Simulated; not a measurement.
# Cs2SbAgCl6, LDA: a self-consistent calculation at fixed positions

Program: an electronic-structure code (development build), plane waves with its own PAW datasets. The cell is a slab in vacuum. It was generated, and needn't be a real material.

## Input

Lengths are in Å, energies in eV and positions fractional. Keys for the starting density, mixing and convergence are left out.

```yaml
crystal:
  lattice:
    - [7.44968, 0.0, 0.0]
    - [-3.710103, 6.446736, 0.0]
    - [0.0, 0.0, 22.61909517]
  atoms:
    - { symbol: Cs, position: [0.50323, 0.577903, 0.53978702] }
    - { symbol: Cs, position: [0.802229, 0.210633, 0.39229816] }
    - { symbol: Sb, position: [0.118622, 0.867847, 0.46852688] }
    - { symbol: Ag, position: [0.756671, 0.195251, 0.60770184] }
    - { symbol: Cl, position: [0.934756, 0.022512, 0.54283748] }
    - { symbol: Cl, position: [0.455751, 0.065854, 0.5331131] }
    - { symbol: Cl, position: [0.256116, 0.681663, 0.39608805] }
    - { symbol: Cl, position: [0.811963, 0.712147, 0.4022376] }
    - { symbol: Cl, position: [0.321477, 0.245914, 0.40413901] }
    - { symbol: Cl, position: [0.900183, 0.519618, 0.53518018] }
kpoints:
  mp_grid: { grid: [3, 3, 1], shift: [0.0, 0.0, 0.0] }
magnetization:
  spin_polarized: false
scf:
  occupations: { method: fermi_dirac }
hamiltonian:
  pseudopotentials: { kind: paw }
  xc: lda
basis:
  ecutwfc: 420
efield:
  axis: 3
  dipole_correction: true
  amplitude: 0.045
```

## Result

- Free energy: -31078.1596 eV per cell, -3107.8160 eV per atom (its zero depends on the PAW datasets)
- Energy extrapolated to zero smearing: -31078.1587 eV per cell
- Valence electrons: 94
- k-points at the start of the run: 5
- Spin: not polarised

Electrons near each atom are the smooth valence density's integral over a sphere (radii in Å: Cs 1.40, Sb 1.40, Ag 1.40, Cl 1.28). The spheres may overlap, only waves up to 11 Å⁻¹ are summed, and the values aren't ionic charges.

| Atom | Electrons |
|---|---|
| Cs 1 | 6.67 |
| Cs 2 | 6.66 |
| Sb 3 | 12.82 |
| Ag 4 | 17.83 |
| Cl 5 | 6.15 |
| Cl 6 | 6.18 |
| Cl 7 | 6.12 |
| Cl 8 | 6.16 |
| Cl 9 | 6.09 |
| Cl 10 | 6.16 |

Long-wave Fourier components of the smooth valence density, as its integral over the cell times exp(-iG·r), in electrons:

| h k l | d, Å | Re | Im |
|---|---|---|---|
| 0 0 1 | 22.619 | -81.7 | -1.89 |
| 0 0 2 | 11.309 | 50.5 | 1.77 |
| 0 0 3 | 7.540 | -14.4 | 0.81 |
| 1 0 0 | 6.457 | 9.69 | 13.2 |
| 0 1 0 | 6.447 | 11.9 | -7.16 |
| 1 -1 0 | 6.444 | -14.5 | -8.25 |
| 1 0 1 | 6.209 | -22.0 | -11.8 |
| 1 0 -1 | 6.209 | 4.21 | -6.56 |
| 0 1 1 | 6.200 | 0.14 | 6.76 |
| 0 1 -1 | 6.200 | -21.7 | 0.41 |
| 1 -1 1 | 6.197 | 4.57 | 1.44 |
| 1 -1 -1 | 6.197 | 16.7 | 17.6 |
| 0 0 4 | 5.655 | -12.3 | -4.48 |
| 1 0 2 | 5.607 | 28.1 | 4.10 |

This state isn't known to be the ground state.
